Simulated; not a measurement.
# Zn5O4C4, r2SCAN: a self-consistent calculation at fixed positions

Program: an electronic-structure code (development build), plane waves with its own PAW datasets. The cell is disordered. It was generated, and needn't be a real material.

## Input

Lengths are in Å, energies in eV and positions fractional. Keys for the starting density, mixing and convergence are left out.

```yaml
crystal:
  lattice:
    - [6.550395, 0.086335, 0.555183]
    - [-0.096162, 5.086341, 0.069935]
    - [0.435942, -0.667519, 5.628046]
  atoms:
    - { symbol: Zn, position: [0.475529, 0.230019, 0.691361] }
    - { symbol: O, position: [0.440715, 0.747238, 0.681986] }
    - { symbol: O, position: [0.258248, 0.137372, 0.08799] }
    - { symbol: C, position: [0.963153, 0.323861, 0.026331] }
    - { symbol: C, position: [0.236933, 0.937997, 0.438083] }
    - { symbol: Zn, position: [0.759509, 0.929715, 0.16376] }
    - { symbol: Zn, position: [0.813261, 0.860246, 0.645956] }
    - { symbol: Zn, position: [0.070547, 0.380101, 0.59133] }
    - { symbol: Zn, position: [0.428802, 0.514612, 0.275688] }
    - { symbol: C, position: [0.230474, 0.575942, 0.942544] }
    - { symbol: C, position: [0.776629, 0.435281, 0.373402] }
    - { symbol: O, position: [0.037673, 0.67103, 0.277365] }
    - { symbol: O, position: [0.133408, 0.948416, 0.811373] }
kpoints:
  mp_grid: { grid: [3, 4, 3], shift: [0.5, 0.5, 0.5] }
magnetization:
  spin_polarized: false
scf:
  occupations: { method: cold, width: 0.0109 }
  lower_state_search: "off"
hamiltonian:
  pseudopotentials: { kind: paw }
  xc: r2scan
basis:
  ecutwfc: 500
```

## Result

- Free energy: -19875.7613 eV per cell, -1528.9047 eV per atom (its zero depends on the PAW datasets)
- Energy extrapolated to zero smearing: -19875.7613 eV per cell
- Valence electrons: 100
- k-points at the start of the run: 18
- Spin: not polarised

Electrons near each atom are the smooth valence density's integral over a sphere (radii in Å: Zn 1.40, O 0.95, C 1.06). The spheres may overlap, only waves up to 11 Å⁻¹ are summed, and the values aren't ionic charges.

| Atom | Electrons |
|---|---|
| Zn 1 | 10.75 |
| O 2 | 5.37 |
| O 3 | 5.31 |
| C 4 | 3.02 |
| C 5 | 2.99 |
| Zn 6 | 10.77 |
| Zn 7 | 10.81 |
| Zn 8 | 10.87 |
| Zn 9 | 10.82 |
| C 10 | 3.01 |
| C 11 | 3.14 |
| O 12 | 5.39 |
| O 13 | 5.33 |

Long-wave Fourier components of the smooth valence density, as its integral over the cell times exp(-iG·r), in electrons:

| h k l | d, Å | Re | Im |
|---|---|---|---|
| 1 0 0 | 6.491 | 2.46 | -6.06 |
| 0 0 1 | 5.581 | -10.8 | 3.22 |
| 0 1 0 | 5.059 | 1.15 | 2.34 |
| 1 0 1 | 4.609 | 4.67 | -1.88 |
| 1 1 0 | 4.014 | -7.43 | 16.0 |
| 1 -1 0 | 3.966 | 13.4 | 7.72 |
| 0 1 -1 | 3.963 | 2.89 | -9.84 |
| 1 0 -1 | 3.934 | -3.76 | -2.19 |
| 0 1 1 | 3.565 | 14.1 | 8.48 |
| 1 -1 1 | 3.549 | 6.97 | -3.59 |
| 1 1 1 | 3.281 | 6.75 | -7.97 |
| 2 0 0 | 3.245 | 2.18 | 7.83 |
| 1 1 -1 | 3.237 | 1.32 | 6.78 |
| 2 0 1 | 3.022 | -7.45 | 8.59 |

This state isn't known to be the ground state.
